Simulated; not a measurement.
# Sb2Fe2Se6, PBE: a self-consistent calculation at fixed positions

Program: an electronic-structure code (development build), plane waves with its own PAW datasets. The cell is a known structure type with other elements put in, at an estimated volume. It was generated, and needn't be a real material.

## Input

Lengths are in Å, energies in eV and positions fractional. Keys for the starting density, mixing and convergence are left out.

```yaml
crystal:
  lattice:
    - [6.551288, 0.0, 0.0]
    - [-3.275644, 5.673583, 0.0]
    - [-3.275644, 1.891194, 6.901597]
  atoms:
    - { symbol: Sb, position: [0.5569, 0.4431, 0.6707] }
    - { symbol: Fe, position: [0.8313, 0.1687, 0.4939] }
    - { symbol: Fe, position: [0.1658, 0.8342, 0.4974] }
    - { symbol: Se, position: [0.5697, 0.0582, 0.7438] }
    - { symbol: Se, position: [0.9418, 0.7677, 0.7438] }
    - { symbol: Se, position: [0.2323, 0.4303, 0.7438] }
    - { symbol: Sb, position: [0.4437, 0.5563, 0.3311] }
    - { symbol: Se, position: [0.4115, 0.917, 0.24] }
    - { symbol: Se, position: [0.083, 0.2545, 0.24] }
    - { symbol: Se, position: [0.7455, 0.5885, 0.24] }
kpoints:
  mp_grid: { grid: [4, 4, 3], shift: [0.0, 0.0, 0.0] }
magnetization:
  spin_polarized: false
scf:
  occupations: { method: fermi_dirac }
  lower_state_search: "off"
hamiltonian:
  pseudopotentials: { kind: paw }
  xc: pbe
basis:
  ecutwfc: 420
```

## Result

- Free energy: -54738.1595 eV per cell, -5473.8160 eV per atom (its zero depends on the PAW datasets)
- Energy extrapolated to zero smearing: -54737.9996 eV per cell
- Valence electrons: 158
- k-points at the start of the run: 26
- Spin: not polarised

Electrons near each atom are the smooth valence density's integral over a sphere (radii in Å: Sb 1.40, Fe 1.40, Se 1.40). The spheres may overlap, only waves up to 11 Å⁻¹ are summed, and the values aren't ionic charges.

| Atom | Electrons |
|---|---|
| Sb 1 | 13.68 |
| Fe 2 | 15.04 |
| Fe 3 | 15.15 |
| Se 4 | 15.01 |
| Se 5 | 15.01 |
| Se 6 | 15.01 |
| Sb 7 | 13.95 |
| Se 8 | 15.13 |
| Se 9 | 15.13 |
| Se 10 | 15.13 |

Long-wave Fourier components of the smooth valence density, as its integral over the cell times exp(-iG·r), in electrons:

| h k l | d, Å | Re | Im |
|---|---|---|---|
| 0 0 1 | 6.902 | -41.4 | -0.74 |
| 0 1 0 | 5.472 | -7.09 | 3.18 |
| 1 0 0 | 5.472 | -7.09 | -3.18 |
| 1 -1 -1 | 5.472 | -7.09 | 3.18 |
| 0 1 1 | 4.975 | 1.30 | 1.64 |
| 1 0 -1 | 4.975 | 1.30 | -1.64 |
| 1 -1 0 | 4.975 | 1.30 | 1.64 |
| 0 1 -1 | 3.824 | -7.05 | -1.49 |
| 1 0 1 | 3.824 | -7.05 | 1.49 |
| 1 -1 -2 | 3.824 | -7.05 | -1.49 |
| 0 0 2 | 3.451 | -56.1 | -5.76 |
| 0 1 2 | 3.345 | 15.1 | -2.33 |
| 1 0 -2 | 3.345 | 15.1 | 2.33 |
| 1 -1 1 | 3.345 | 15.1 | -2.33 |

This state isn't known to be the ground state.
